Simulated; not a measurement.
# Ba2Cd2Br2F2, HSE06: a self-consistent calculation at fixed positions

Program: an electronic-structure code (development build), plane waves with its own PAW datasets. The cell is a known structure type with other elements put in, at an estimated volume. It was generated, and needn't be a real material.

## Input

Lengths are in Å, energies in eV and positions fractional. Keys for the starting density, mixing and convergence are left out.

```yaml
crystal:
  lattice:
    - [4.678913, 0.0, 0.0]
    - [0.0, 4.678913, 0.0]
    - [0.0, 0.0, 9.952091]
  atoms:
    - { symbol: Ba, position: [0.25, 0.25, 0.35865] }
    - { symbol: Ba, position: [0.75, 0.75, 0.64135] }
    - { symbol: Cd, position: [0.25, 0.75, 0.0] }
    - { symbol: Cd, position: [0.75, 0.25, 0.0] }
    - { symbol: Br, position: [0.25, 0.25, 0.81486] }
    - { symbol: Br, position: [0.75, 0.75, 0.18514] }
    - { symbol: F, position: [0.25, 0.75, 0.5] }
    - { symbol: F, position: [0.75, 0.25, 0.5] }
kpoints:
  mp_grid: { grid: [3, 3, 1], shift: [0, 0, 0] }
magnetization:
  spin_polarized: false
scf:
  occupations: { method: fermi_dirac, width: 0.0569 }
hamiltonian:
  pseudopotentials: { kind: paw }
  xc: hse06
basis:
  ecutwfc: 420
```

## Result

The hybrid ran on the mesh above. Its free energy and density were then corrected to a 4×4×2 mesh, by adding the change that a PBE run showed between the two meshes.

- Free energy: -35620.4266 eV per cell, -4452.5533 eV per atom (its zero depends on the PAW datasets)
- Valence electrons: 88
- k-points at the start of the run: 3
- Spin: not polarised

Electrons near each atom are the smooth valence density's integral over a sphere (radii in Å: Ba 1.40, Cd 1.40, Br 1.40, F 0.96). The spheres may overlap, only waves up to 11 Å⁻¹ are summed, and the values aren't ionic charges.

| Atom | Electrons |
|---|---|
| Ba 1 | 7.28 |
| Ba 2 | 7.28 |
| Cd 3 | 18.72 |
| Cd 4 | 18.72 |
| Br 5 | 6.12 |
| Br 6 | 6.12 |
| F 7 | 6.73 |
| F 8 | 6.73 |

Long-wave Fourier components of the smooth valence density, as its integral over the cell times exp(-iG·r), in electrons:

| h k l | d, Å | Re | Im |
|---|---|---|---|
| 0 0 1 | 9.952 | 18.7 | 0.00 |
| 0 0 2 | 4.976 | 37.5 | 0.00 |
| 0 1 1 | 4.234 | -0.03 | 0.00 |
| 0 1 -1 | 4.234 | 0.03 | 0.00 |
| 1 0 1 | 4.234 | -0.03 | 0.00 |
| 1 0 -1 | 4.234 | 0.03 | 0.00 |
| 0 1 2 | 3.409 | 13.3 | 0.00 |
| 0 1 -2 | 3.409 | -13.3 | 0.00 |
| 1 0 2 | 3.409 | 13.3 | 0.00 |
| 1 0 -2 | 3.409 | -13.3 | 0.00 |
| 0 0 3 | 3.317 | 18.0 | 0.00 |
| 1 1 0 | 3.308 | 25.5 | 0.00 |
| 1 -1 0 | 3.308 | -25.5 | 0.00 |
| 1 1 1 | 3.139 | 18.6 | 0.00 |

This state isn't known to be the ground state.
